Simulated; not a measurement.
# KAg2S4P, BLYP: a self-consistent calculation at fixed positions

Program: an electronic-structure code (development build), plane waves with its own PAW datasets. The cell is a known structure type with other elements put in, then strained and with its atoms displaced. It was generated, and needn't be a real material.

## Input

Lengths are in Å, energies in eV and positions fractional. Keys for the starting density, mixing and convergence are left out.

```yaml
crystal:
  lattice:
    - [-3.331444, 3.361836, 4.05784]
    - [3.349362, -3.340565, 4.055104]
    - [3.349175, 3.358296, -4.040481]
  atoms:
    - { symbol: K, position: [0.997489, 0.979933, 0.996567] }
    - { symbol: Ag, position: [0.758449, 0.244762, 0.497765] }
    - { symbol: Ag, position: [0.251231, 0.740615, 0.501968] }
    - { symbol: S, position: [0.862726, 0.460031, 0.010867] }
    - { symbol: S, position: [0.54729, 0.538753, 0.391026] }
    - { symbol: S, position: [0.464032, 0.856866, 0.009005] }
    - { symbol: S, position: [0.143156, 0.141815, 0.600833] }
    - { symbol: P, position: [0.499608, 0.506905, 0.988732] }
kpoints:
  mp_grid: { grid: [4, 4, 4], shift: [0.0, 0.0, 0.5] }
magnetization:
  spin_polarized: false
scf:
  occupations: { method: fermi_dirac }
  lower_state_search: "off"
hamiltonian:
  pseudopotentials: { kind: paw }
  xc: blyp
basis:
  ecutwfc: 420
```

## Result

- Free energy: -21144.1191 eV per cell, -2643.0149 eV per atom (its zero depends on the PAW datasets)
- Energy extrapolated to zero smearing: -21144.1104 eV per cell
- Valence electrons: 76
- k-points at the start of the run: 32
- Spin: not polarised

Electrons near each atom are the smooth valence density's integral over a sphere (radii in Å: K 1.40, Ag 1.40, S 1.32, P 1.39). The spheres may overlap, only waves up to 11 Å⁻¹ are summed, and the values aren't ionic charges.

| Atom | Electrons |
|---|---|
| K 1 | 7.86 |
| Ag 2 | 18.07 |
| Ag 3 | 18.05 |
| S 4 | 5.30 |
| S 5 | 5.29 |
| S 6 | 5.38 |
| S 7 | 5.31 |
| P 8 | 4.58 |

Long-wave Fourier components of the smooth valence density, as the integral over the cell of the density times exp(-iG·r), in electrons:

| h k l | d, Å | Re | Im |
|---|---|---|---|
| 1 0 0 | 5.188 | 1.50 | 0.29 |
| 0 1 0 | 5.176 | 0.12 | 1.00 |
| 0 1 -1 | 5.162 | 1.21 | 0.94 |
| 1 0 -1 | 5.154 | -0.92 | 0.02 |
| 0 0 1 | 4.757 | -20.1 | -0.38 |
| 1 -1 0 | 4.732 | -20.1 | 1.75 |
| 1 1 -1 | 4.056 | -26.7 | 0.07 |
| 1 -1 1 | 3.360 | 24.7 | -1.84 |
| 1 -1 -1 | 3.349 | 24.8 | -2.75 |
| 1 1 0 | 3.097 | 32.0 | -8.08 |
| 2 0 -1 | 3.080 | 32.4 | 7.54 |
| 0 2 -1 | 3.079 | 31.6 | 12.4 |
| 1 1 -2 | 3.076 | 32.1 | -8.59 |
| 1 0 1 | 2.828 | 4.53 | 4.79 |

This state isn't known to be the ground state.
